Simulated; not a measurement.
# Ni2Cl4, r2SCAN +U: a self-consistent calculation at fixed positions

Program: an electronic-structure code (development build), plane waves with its own PAW datasets. The cell is a known structure type with other elements put in, at an estimated volume. It was generated, and needn't be a real material.

## Input

Lengths are in Å, energies in eV and positions fractional. Keys for the starting density, mixing and convergence are left out.

```yaml
crystal:
  lattice:
    - [5.77004424, 0.0, 0.0]
    - [0.0, 5.77004424, 0.0]
    - [0.0, 0.0, 3.79294826]
  atoms:
    - { symbol: Ni, position: [0.0, 0.0, 0.0], spin: -1.0 }
    - { symbol: Ni, position: [0.5, 0.5, 0.5], spin: 1.0 }
    - { symbol: Cl, position: [0.304, 0.304, 0.0], spin: 0.6 }
    - { symbol: Cl, position: [0.696, 0.696, 0.0], spin: 0.6 }
    - { symbol: Cl, position: [0.804, 0.196, 0.5], spin: 0.6 }
    - { symbol: Cl, position: [0.196, 0.804, 0.5], spin: 0.6 }
kpoints:
  mp_grid: { grid: [3, 3, 5], shift: [0.0, 0.0, 0.0] }
magnetization:
  spin_polarized: true
scf:
  occupations: { method: fermi_dirac, width: 0.0115 }
  lower_state_search: "off"
hamiltonian:
  pseudopotentials: { kind: paw }
  xc: r2scan
  hubbard:
    projectors: all-electron-ortho-atomic
    sites: [{ species: Ni, l: d, u_eff: 2.9 }]
basis:
  ecutwfc: 500
```

## Result

- Free energy: -16029.5038 eV per cell, -2671.5840 eV per atom (its zero depends on the PAW datasets)
- Valence electrons: 64
- Spin: collinear
- Total spin moment of the cell: about 0.0 μB

Electrons near each atom are the smooth valence density's integral over a sphere (radii in Å: Ni 1.38, Cl 1.28). The spheres may overlap, only waves up to 11 Å⁻¹ are summed, and the values aren't ionic charges. The spin moments are the program's own, from other spheres that don't overlap.

| Atom | Electrons | Spin moment, μB |
|---|---|---|
| Ni 1 | 16.94 | -1.72 |
| Ni 2 | 16.94 | 1.72 |
| Cl 3 | 6.26 | 0.03 |
| Cl 4 | 6.26 | 0.03 |
| Cl 5 | 6.26 | -0.03 |
| Cl 6 | 6.26 | -0.03 |

Long-wave Fourier components of the smooth valence density, as its integral over the cell times exp(-iG·r), in electrons:

| h k l | d, Å | Re | Im |
|---|---|---|---|
| 1 1 0 | 4.080 | 32.0 | 0.00 |
| 1 -1 0 | 4.080 | 32.0 | 0.00 |
| 0 1 1 | 3.170 | 22.4 | 0.00 |
| 0 1 -1 | 3.170 | 22.4 | 0.00 |
| 1 0 1 | 3.170 | 22.4 | 0.00 |
| 1 0 -1 | 3.170 | 22.4 | 0.00 |
| 0 2 0 | 2.885 | 16.1 | 0.00 |
| 2 0 0 | 2.885 | 16.1 | 0.00 |
| 1 1 1 | 2.778 | -11.1 | 0.00 |
| 1 1 -1 | 2.778 | -11.1 | 0.00 |
| 1 -1 1 | 2.778 | 11.1 | 0.00 |
| 1 -1 -1 | 2.778 | 11.1 | 0.00 |
| 1 2 0 | 2.580 | 6.49 | 0.00 |
| 1 -2 0 | 2.580 | -6.49 | 0.00 |

This state isn't known to be the ground state.
